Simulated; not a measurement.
# TeCu2GeO12, a composed functional: a self-consistent calculation at fixed positions

Program: an electronic-structure code (development build), plane waves with its own PAW datasets. The cell is a known structure type with other elements put in, then strained and with its atoms displaced. It was generated, and needn't be a real material.

## Input

Lengths are in Å, energies in eV and positions fractional. Keys for the starting density, mixing and convergence are left out.

```yaml
crystal:
  lattice:
    - [2.727319, 4.704996, -0.023705]
    - [-2.727347, 4.705012, -0.006116]
    - [-0.032158, -0.031477, 9.909526]
  atoms:
    - { symbol: Te, position: [0.007971, 0.020712, 0.026077] }
    - { symbol: Cu, position: [0.334183, 0.308432, 0.004208] }
    - { symbol: Cu, position: [0.669311, 0.688372, 0.9916] }
    - { symbol: Ge, position: [0.018489, 0.017326, 0.498138] }
    - { symbol: O, position: [0.32088, 0.697499, 0.095659] }
    - { symbol: O, position: [0.007901, 0.354329, 0.092006] }
    - { symbol: O, position: [0.667388, 0.031851, 0.105514] }
    - { symbol: O, position: [0.952061, 0.680395, 0.888657] }
    - { symbol: O, position: [0.659449, 0.278174, 0.876923] }
    - { symbol: O, position: [0.310673, 0.010566, 0.897122] }
    - { symbol: O, position: [0.323968, 0.75734, 0.380136] }
    - { symbol: O, position: [0.981673, 0.288688, 0.386964] }
    - { symbol: O, position: [0.653143, 0.018948, 0.353082] }
    - { symbol: O, position: [0.011857, 0.683738, 0.633394] }
    - { symbol: O, position: [0.713453, 0.272138, 0.63283] }
    - { symbol: O, position: [0.333667, 0.975913, 0.639216] }
kpoints:
  mp_grid: { grid: [4, 4, 2], shift: [0.0, 0.0, 0.5] }
magnetization:
  spin_polarized: false
scf:
  occupations: { method: fermi_dirac }
  lower_state_search: "off"
hamiltonian:
  pseudopotentials: { kind: paw }
  xc:
    exchange: { pbe: { weight: 1.0, kappa: 0.924, mu: 0.2047 } }
    correlation: lda
basis:
  ecutwfc: 420
```

## Result

- Free energy: -31514.9803 eV per cell, -1969.6863 eV per atom (its zero depends on the PAW datasets)
- Energy extrapolated to zero smearing: -31514.5350 eV per cell
- Valence electrons: 140
- k-points at the start of the run: 16
- Spin: not polarised

Electrons near each atom are the smooth valence density's integral over a sphere (radii in Å: Te 1.40, Cu 1.40, Ge 1.40, O 0.95). The spheres may overlap, only waves up to 11 Å⁻¹ are summed, and the values aren't ionic charges.

| Atom | Electrons |
|---|---|
| Te 1 | 14.65 |
| Cu 2 | 18.91 |
| Cu 3 | 18.76 |
| Ge 4 | 13.39 |
| O 5 | 5.67 |
| O 6 | 5.70 |
| O 7 | 5.60 |
| O 8 | 5.43 |
| O 9 | 5.38 |
| O 10 | 5.55 |
| O 11 | 5.27 |
| O 12 | 5.40 |
| O 13 | 5.12 |
| O 14 | 5.14 |
| O 15 | 5.22 |
| O 16 | 5.19 |

Long-wave Fourier components of the smooth valence density, as its integral over the cell times exp(-iG·r), in electrons:

| h k l | d, Å | Re | Im |
|---|---|---|---|
| 0 0 1 | 9.909 | 41.8 | -0.10 |
| 0 0 2 | 4.955 | 62.1 | -2.15 |
| 0 1 0 | 4.719 | 19.8 | -4.04 |
| 1 0 0 | 4.719 | 8.77 | -0.71 |
| 1 1 0 | 4.705 | 4.33 | -5.84 |
| 1 0 -1 | 4.275 | -14.5 | 1.52 |
| 0 1 1 | 4.265 | -14.8 | -3.74 |
| 1 1 -1 | 4.261 | -21.5 | 5.88 |
| 0 1 -1 | 4.257 | -12.1 | 2.31 |
| 1 0 1 | 4.246 | -18.2 | 0.32 |
| 1 1 1 | 4.240 | -24.7 | 1.46 |
| 1 0 -2 | 3.432 | 10.3 | 0.56 |
| 1 1 -2 | 3.423 | -3.94 | -2.31 |
| 0 1 2 | 3.421 | 5.53 | -2.92 |

This state isn't known to be the ground state.
